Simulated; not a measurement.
# Cu2CaS2, B3LYP5: a self-consistent calculation at fixed positions

Program: an electronic-structure code (development build), plane waves with its own PAW datasets. The cell is strained, with displaced atoms. It was generated, and needn't be a real material.

## Input

Lengths are in Å, energies in eV and positions fractional. Keys for the starting density, mixing and convergence are left out.

```yaml
crystal:
  lattice:
    - [1.996357, 3.462349, 0.039161]
    - [-2.012092, 3.471433, 0.029749]
    - [0.015582, 0.065868, 6.541691]
  atoms:
    - { symbol: Cu, position: [0.325996, 0.359278, 0.369383], spin: 1.0 }
    - { symbol: Cu, position: [0.693223, 0.663786, 0.617003], spin: 1.0 }
    - { symbol: Ca, position: [0.00631, 0.998087, 0.003913] }
    - { symbol: S, position: [0.282545, 0.387924, 0.71899] }
    - { symbol: S, position: [0.760656, 0.593076, 0.236206] }
kpoints:
  mp_grid: { grid: [3, 3, 2], shift: [0, 0, 0] }
magnetization:
  spin_polarized: true
scf:
  occupations: { method: fermi_dirac }
hamiltonian:
  pseudopotentials: { kind: paw }
  xc: b3lyp5
basis:
  ecutwfc: 420
```

## Result

The hybrid ran on the mesh above. Its free energy and density were then corrected to a 5×5×3 mesh, by adding the change that a BLYP run showed between the two meshes.

- Free energy: -16894.2292 eV per cell, -3378.8458 eV per atom (its zero depends on the PAW datasets)
- Valence electrons: 60
- k-points at the start of the run: 10
- Spin: collinear, with every site's spin moment under 0.01 μB

Electrons near each atom are the smooth valence density's integral over a sphere (radii in Å: Cu 1.40, Ca 1.40, S 1.32). The spheres may overlap, only waves up to 11 Å⁻¹ are summed, and the values aren't ionic charges.

| Atom | Electrons |
|---|---|
| Cu 1 | 18.69 |
| Cu 2 | 18.62 |
| Ca 3 | 8.45 |
| S 4 | 5.56 |
| S 5 | 5.58 |

Long-wave Fourier components of the smooth valence density, as its integral over the cell times exp(-iG·r), in electrons:

| h k l | d, Å | Re | Im |
|---|---|---|---|
| 0 0 1 | 6.541 | -17.4 | -1.36 |
| 0 1 0 | 3.477 | -16.9 | 1.06 |
| 1 1 0 | 3.466 | -13.2 | 2.19 |
| 1 0 0 | 3.463 | -6.66 | 0.60 |
| 0 0 2 | 3.270 | 0.52 | -1.99 |
| 1 1 1 | 3.088 | 29.7 | -3.18 |
| 1 0 1 | 3.079 | 0.87 | -0.15 |
| 0 1 1 | 3.078 | 4.34 | 0.79 |
| 0 1 -1 | 3.063 | 31.4 | -2.88 |
| 1 0 -1 | 3.043 | 27.6 | -1.38 |
| 1 1 -1 | 3.038 | 3.41 | 0.17 |
| 1 1 2 | 2.403 | -16.0 | 1.15 |
| 1 0 2 | 2.395 | 28.2 | 0.15 |
| 0 1 2 | 2.389 | 27.8 | 0.90 |

This state isn't known to be the ground state.
